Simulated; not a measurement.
# H4Ti2Co2, r2SCAN: a self-consistent calculation at fixed positions

Program: an electronic-structure code (development build), plane waves with its own PAW datasets. The cell is a known structure type with other elements put in, at an estimated volume. It was generated, and needn't be a real material.

## Input

Lengths are in Å, energies in eV and positions fractional. Keys for the starting density, mixing and convergence are left out.

```yaml
crystal:
  lattice:
    - [4.641103, 0.0, 0.0]
    - [-0.568298, 4.595254, 0.0]
    - [0.0, 0.0, 2.794717]
  atoms:
    - { symbol: H, position: [0.0, 0.0, 0.0] }
    - { symbol: Ti, position: [0.274, 0.231, 0.5] }
    - { symbol: Ti, position: [0.726, 0.769, 0.5] }
    - { symbol: H, position: [0.5, 0.0, 0.0] }
    - { symbol: H, position: [0.0, 0.5, 0.5] }
    - { symbol: H, position: [0.5, 0.5, 0.0] }
    - { symbol: Co, position: [0.2, 0.736, 0.0] }
    - { symbol: Co, position: [0.8, 0.264, 0.0] }
kpoints:
  mp_grid: { grid: [4, 4, 6], shift: [0.5, 0.5, 0.0] }
magnetization:
  spin_polarized: false
scf:
  occupations: { method: fermi_dirac }
  lower_state_search: "off"
hamiltonian:
  pseudopotentials: { kind: paw }
  xc: r2scan
basis:
  ecutwfc: 500
```

## Result

- Free energy: -15337.5784 eV per cell, -1917.1973 eV per atom (its zero depends on the PAW datasets)
- Energy extrapolated to zero smearing: -15337.4930 eV per cell
- Valence electrons: 62
- k-points at the start of the run: 32
- Spin: not polarised

Electrons near each atom are the smooth valence density's integral over a sphere (radii in Å: H 0.66, Ti 1.40, Co 1.39). The spheres may overlap, only waves up to 11 Å⁻¹ are summed, and the values aren't ionic charges.

| Atom | Electrons |
|---|---|
| H 1 | 0.78 |
| Ti 2 | 11.20 |
| Ti 3 | 11.20 |
| H 4 | 0.73 |
| H 5 | 0.71 |
| H 6 | 0.71 |
| Co 7 | 17.20 |
| Co 8 | 17.20 |

Long-wave Fourier components of the smooth valence density, as its integral over the cell times exp(-iG·r), in electrons:

| h k l | d, Å | Re | Im |
|---|---|---|---|
| 1 0 0 | 4.606 | 6.35 | 0.00 |
| 0 1 0 | 4.595 | -0.33 | 0.00 |
| 1 -1 0 | 3.473 | -10.7 | 0.00 |
| 1 1 0 | 3.070 | 8.73 | 0.00 |
| 0 0 1 | 2.795 | 11.9 | 0.00 |
| 1 0 1 | 2.389 | 7.52 | 0.00 |
| 1 0 -1 | 2.389 | 7.52 | 0.00 |
| 0 1 1 | 2.388 | -2.27 | 0.00 |
| 0 1 -1 | 2.388 | -2.27 | 0.00 |
| 2 0 0 | 2.303 | -26.2 | 0.00 |
| 0 2 0 | 2.298 | -30.1 | 0.00 |
| 1 -1 1 | 2.177 | -29.3 | 0.00 |
| 1 -1 -1 | 2.177 | -29.3 | 0.00 |
| 2 -1 0 | 2.168 | -14.8 | 0.00 |

This state isn't known to be the ground state.
